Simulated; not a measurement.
# N2C4H6, PBE0: a self-consistent calculation at fixed positions

Program: an electronic-structure code (development build), plane waves with its own PAW datasets. The system is an isolated atom, molecule or cluster in a periodic box.

## Input

Lengths are in Å, energies in eV and positions fractional. Keys for the starting density, mixing and convergence are left out.

```yaml
crystal:
  lattice:
    - [15.971236, 0.0, 0.0]
    - [0.0, 14.793227, 0.0]
    - [0.0, 0.0, 14.968403]
  atoms:
    - { symbol: "N", position: [0.406290214, 0.539350051, 0.51499935] }
    - { symbol: C, position: [0.48337561, 0.496080862, 0.538737088] }
    - { symbol: C, position: [0.551642191, 0.559853217, 0.562891985] }
    - { symbol: "N", position: [0.613272533, 0.555537319, 0.50066005] }
    - { symbol: C, position: [0.523933587, 0.444244379, 0.459780035] }
    - { symbol: C, position: [0.593645172, 0.477266369, 0.434919429] }
    - { symbol: H, position: [0.363295915, 0.489417301, 0.510360936] }
    - { symbol: H, position: [0.390736433, 0.580657288, 0.571550812] }
    - { symbol: H, position: [0.477262826, 0.445663799, 0.593183042] }
    - { symbol: H, position: [0.551540087, 0.607774243, 0.612364472] }
    - { symbol: H, position: [0.494461151, 0.392225757, 0.423730762] }
    - { symbol: H, position: [0.636704085, 0.459114705, 0.387635528] }
kpoints:
  mp_grid: { grid: [1, 1, 1], shift: [0, 0, 0] }
magnetization:
  spin_polarized: false
scf:
  occupations: { method: fixed }
hamiltonian:
  pseudopotentials: { kind: paw }
  xc: pbe0
basis:
  ecutwfc: 420
```

## Result

- Free energy: -1865.3491 eV per cell, -155.4458 eV per atom (its zero depends on the PAW datasets)
- Valence electrons: 32
- k-points at the start of the run: 1
- Spin: not polarised

Electrons near each atom are the smooth valence density's integral over a sphere (radii in Å: N 1.02, C 1.06, H 0.66). The spheres may overlap, only waves up to 11 Å⁻¹ are summed, and the values aren't ionic charges.

| Atom | Electrons |
|---|---|
| N 1 | 5.47 |
| C 2 | 4.83 |
| C 3 | 4.72 |
| N 4 | 5.14 |
| C 5 | 4.79 |
| C 6 | 4.75 |
| H 7 | 0.98 |
| H 8 | 0.88 |
| H 9 | 0.87 |
| H 10 | 0.95 |
| H 11 | 0.92 |
| H 12 | 0.95 |

Long-wave Fourier components of the smooth valence density, as its integral over the cell times exp(-iG·r), in electrons:

| h k l | d, Å | Re | Im |
|---|---|---|---|
| 1 0 0 | 15.971 | -27.5 | 3.76 |
| 0 0 1 | 14.968 | -29.7 | 0.86 |
| 0 1 0 | 14.793 | -29.7 | 2.30 |
| 1 0 1 | 10.922 | 26.9 | -4.27 |
| 1 0 -1 | 10.922 | 24.1 | -2.27 |
| 1 1 0 | 10.853 | 25.2 | -4.99 |
| 1 -1 0 | 10.853 | 25.7 | -1.78 |
| 0 1 1 | 10.522 | 25.7 | -2.96 |
| 0 1 -1 | 10.522 | 29.5 | -1.51 |
| 1 1 1 | 8.786 | -23.1 | 4.94 |
| 1 1 -1 | 8.786 | -23.7 | 4.03 |
| 1 -1 1 | 8.786 | -27.0 | 2.69 |
| 1 -1 -1 | 8.786 | -20.8 | 0.08 |
| 2 0 0 | 7.986 | 16.4 | -5.70 |

This state isn't known to be the ground state.
